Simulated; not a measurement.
# Sb2I2Zr, BLYP: a self-consistent calculation at fixed positions

Program: an electronic-structure code (development build), plane waves with its own PAW datasets. The cell is a known structure type with other elements put in, at an estimated volume. It was generated, and needn't be a real material.

## Input

Lengths are in Å, energies in eV and positions fractional. Keys for the starting density, mixing and convergence are left out.

```yaml
crystal:
  lattice:
    - [0.0, 4.888955, 0.0]
    - [4.888955, 0.0, 0.0]
    - [2.444477, 2.444477, -5.626715]
  atoms:
    - { symbol: Sb, position: [0.375, 0.375, 0.25] }
    - { symbol: Sb, position: [0.625, 0.625, 0.75] }
    - { symbol: I, position: [0.75, 0.25, 0.5] }
    - { symbol: I, position: [0.25, 0.75, 0.5] }
    - { symbol: Zr, position: [0.0, 0.0, 0.0] }
kpoints:
  mp_grid: { grid: [4, 4, 3], shift: [0.5, 0.5, 0.5] }
magnetization:
  spin_polarized: false
scf:
  occupations: { method: fermi_dirac, width: 0.0873 }
  lower_state_search: "off"
hamiltonian:
  pseudopotentials: { kind: paw }
  xc: blyp
basis:
  ecutwfc: 420
```

## Result

- Free energy: -32252.4104 eV per cell, -6450.4821 eV per atom (its zero depends on the PAW datasets)
- Energy extrapolated to zero smearing: -32252.3464 eV per cell
- Valence electrons: 76
- k-points at the start of the run: 16
- Spin: not polarised

Electrons near each atom are the smooth valence density's integral over a sphere (radii in Å: Sb 1.40, I 1.40, Zr 1.40). The spheres may overlap, only waves up to 11 Å⁻¹ are summed, and the values aren't ionic charges.

| Atom | Electrons |
|---|---|
| Sb 1 | 13.26 |
| Sb 2 | 13.26 |
| I 3 | 15.31 |
| I 4 | 15.31 |
| Zr 5 | 9.76 |

Long-wave Fourier components of the smooth valence density, as its integral over the cell times exp(-iG·r), in electrons:

| h k l | d, Å | Re | Im |
|---|---|---|---|
| 0 0 1 | 5.627 | -19.1 | 0.00 |
| 0 1 0 | 4.484 | -7.95 | 0.00 |
| 1 0 0 | 4.484 | -7.95 | 0.00 |
| 0 1 1 | 4.484 | -7.94 | 0.00 |
| 1 0 1 | 4.484 | -7.94 | 0.00 |
| 1 1 1 | 3.457 | 3.93 | 0.00 |
| 1 -1 0 | 3.457 | 3.92 | 0.00 |
| 0 1 2 | 2.976 | 18.2 | 0.00 |
| 0 1 -1 | 2.976 | 18.2 | 0.00 |
| 1 0 2 | 2.976 | 18.2 | 0.00 |
| 1 0 -1 | 2.976 | 18.2 | 0.00 |
| 1 1 0 | 2.946 | 25.7 | 0.00 |
| 1 1 2 | 2.946 | 25.7 | 0.00 |
| 1 -1 1 | 2.946 | 25.7 | 0.00 |

This state isn't known to be the ground state.
